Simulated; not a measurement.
# Al2W2O8, r2SCAN: a self-consistent calculation at fixed positions

Program: an electronic-structure code (development build), plane waves with its own PAW datasets. The cell is strained, with displaced atoms. It was generated, and needn't be a real material. It carries a charge of +2 e.

## Input

Lengths are in Å, energies in eV and positions fractional. Keys for the starting density, mixing and convergence are left out.

```yaml
crystal:
  lattice:
    - [4.652376, 2.920412, 0.001489]
    - [4.661845, -2.935466, -0.006166]
    - [0.188697, -0.00639, -4.623398]
  atoms:
    - { symbol: Al, position: [0.279791, 0.244282, 0.523349] }
    - { symbol: Al, position: [0.75597, 0.731791, 0.514112] }
    - { symbol: W, position: [0.790952, 0.2157, 0.968309] }
    - { symbol: W, position: [0.232376, 0.776394, 0.980693] }
    - { symbol: O, position: [0.391176, 0.880413, 0.671211] }
    - { symbol: O, position: [0.082285, 0.582282, 0.293086] }
    - { symbol: O, position: [0.604295, 0.110409, 0.285796] }
    - { symbol: O, position: [0.886852, 0.424777, 0.694198] }
    - { symbol: O, position: [0.126486, 0.106103, 0.215081] }
    - { symbol: O, position: [0.895681, 0.875771, 0.748778] }
    - { symbol: O, position: [0.419921, 0.399486, 0.828676] }
    - { symbol: O, position: [0.606415, 0.621721, 0.184166] }
kpoints:
  mp_grid: { grid: [4, 4, 4], shift: [0.0, 0.5, 0.5] }
magnetization:
  spin_polarized: false
scf:
  occupations: { method: gaussian, width: 0.0127 }
  lower_state_search: "off"
hamiltonian:
  pseudopotentials: { kind: paw }
  xc: r2scan
total_charge: 2
basis:
  ecutwfc: 500
```

## Result

- Free energy: -26451.3229 eV per cell, -2204.2769 eV per atom (its zero depends on the PAW datasets)
- Energy extrapolated to zero smearing: -26451.3223 eV per cell
- Valence electrons: 80
- k-points at the start of the run: 32
- Spin: not polarised

Electrons near each atom are the smooth valence density's integral over a sphere (radii in Å: Al 1.40, W 1.40, O 0.95). The spheres may overlap, only waves up to 11 Å⁻¹ are summed, and the values aren't ionic charges.

| Atom | Electrons |
|---|---|
| Al 1 | 2.77 |
| Al 2 | 4.01 |
| W 3 | 12.71 |
| W 4 | 12.72 |
| O 5 | 5.82 |
| O 6 | 5.66 |
| O 7 | 5.69 |
| O 8 | 5.84 |
| O 9 | 5.68 |
| O 10 | 5.80 |
| O 11 | 5.76 |
| O 12 | 5.58 |

Long-wave Fourier components of the smooth valence density, as the integral over the cell of the density times exp(-iG·r), in electrons:

| h k l | d, Å | Re | Im |
|---|---|---|---|
| 0 1 0 | 4.963 | 2.16 | 1.61 |
| 1 0 0 | 4.949 | 2.99 | 0.74 |
| 1 1 0 | 4.653 | 15.0 | -1.76 |
| 0 0 1 | 4.623 | 15.9 | 2.67 |
| 0 1 1 | 3.425 | -0.88 | -1.85 |
| 1 0 1 | 3.412 | -1.37 | -0.08 |
| 1 1 1 | 3.349 | 19.3 | 4.72 |
| 1 0 -1 | 3.346 | 2.14 | -1.32 |
| 0 1 -1 | 3.343 | 2.43 | -0.77 |
| 1 1 -1 | 3.214 | 19.2 | -4.73 |
| 1 -1 0 | 2.928 | -12.1 | -1.11 |
| 1 2 0 | 2.745 | 5.31 | -0.73 |
| 2 1 0 | 2.738 | -2.70 | -0.52 |
| 0 2 0 | 2.482 | -2.95 | -0.61 |

This state isn't known to be the ground state.
